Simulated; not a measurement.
# Ta2Se6Fe2, r2SCAN +U: a self-consistent calculation at fixed positions

Program: an electronic-structure code (development build), plane waves with its own PAW datasets. The cell is a known structure type with other elements put in, then strained and with its atoms displaced. It was generated, and needn't be a real material.

## Input

Lengths are in Å, energies in eV and positions fractional. Keys for the starting density, mixing and convergence are left out.

```yaml
crystal:
  lattice:
    - [6.988203, -0.223525, 0.14366]
    - [-0.109394, 3.379761, -0.031163]
    - [-2.903386, 0.017779, 9.110756]
  atoms:
    - { symbol: Ta, position: [0.336352, 0.349345, 0.317662] }
    - { symbol: Ta, position: [0.66736, 0.853798, 0.705819] }
    - { symbol: Se, position: [0.934623, 0.367012, 0.183267] }
    - { symbol: Se, position: [0.069954, 0.855551, 0.812653] }
    - { symbol: Se, position: [0.485549, 0.857334, 0.158064] }
    - { symbol: Se, position: [0.526801, 0.347822, 0.854078] }
    - { symbol: Se, position: [0.71931, 0.368611, 0.500035] }
    - { symbol: Se, position: [0.289527, 0.8561, 0.502403] }
    - { symbol: Fe, position: [0.109894, 0.889355, 0.086007] }
    - { symbol: Fe, position: [0.883197, 0.369174, 0.907447] }
kpoints:
  mp_grid: { grid: [3, 5, 2], shift: [0.5, 0.0, 0.5] }
magnetization:
  spin_polarized: false
scf:
  occupations: { method: gaussian, width: 0.1146 }
  lower_state_search: "off"
hamiltonian:
  pseudopotentials: { kind: paw }
  xc: r2scan
  hubbard:
    projectors: all-electron-ortho-atomic
    sites: [{ species: Fe, l: d, u_eff: 6.0 }]
basis:
  ecutwfc: 500
```

## Result

- Free energy: -61724.2357 eV per cell, -6172.4236 eV per atom (its zero depends on the PAW datasets)
- Energy extrapolated to zero smearing: -61724.2299 eV per cell
- Valence electrons: 154
- k-points at the start of the run: 15
- Spin: not polarised

Electrons near each atom are the smooth valence density's integral over a sphere (radii in Å: Ta 1.40, Se 1.40, Fe 1.40). The spheres may overlap, only waves up to 11 Å⁻¹ are summed, and the values aren't ionic charges.

| Atom | Electrons |
|---|---|
| Ta 1 | 11.10 |
| Ta 2 | 11.14 |
| Se 3 | 15.15 |
| Se 4 | 15.13 |
| Se 5 | 15.02 |
| Se 6 | 15.16 |
| Se 7 | 15.06 |
| Se 8 | 15.20 |
| Fe 9 | 15.63 |
| Fe 10 | 15.97 |

Eigenvalues of the Hubbard occupation matrices (for one spin):

- Fe 9 3d: 0.14 0.25 0.95 0.96 0.98
- Fe 10 3d: 0.11 0.61 0.88 0.92 0.95

Long-wave Fourier components of the smooth valence density, as its integral over the cell times exp(-iG·r), in electrons:

| h k l | d, Å | Re | Im |
|---|---|---|---|
| 0 0 1 | 9.168 | 16.9 | 0.93 |
| 1 0 0 | 6.691 | 2.46 | 1.61 |
| 1 0 -1 | 6.329 | 42.2 | 1.21 |
| 1 0 1 | 4.794 | 3.64 | 2.61 |
| 0 0 2 | 4.584 | -2.79 | 2.56 |
| 1 0 -2 | 4.411 | 3.82 | 0.49 |
| 2 0 -1 | 3.477 | 25.7 | -0.97 |
| 0 1 0 | 3.374 | 0.31 | -0.68 |
| 1 0 2 | 3.362 | -0.93 | -3.04 |
| 2 0 0 | 3.345 | 13.2 | -0.61 |
| 0 1 -1 | 3.183 | 4.64 | -2.41 |
| 2 0 -2 | 3.164 | -20.4 | 3.75 |
| 0 1 1 | 3.150 | -1.33 | -0.49 |
| 1 0 -3 | 3.137 | 12.0 | -0.59 |

This state isn't known to be the ground state.
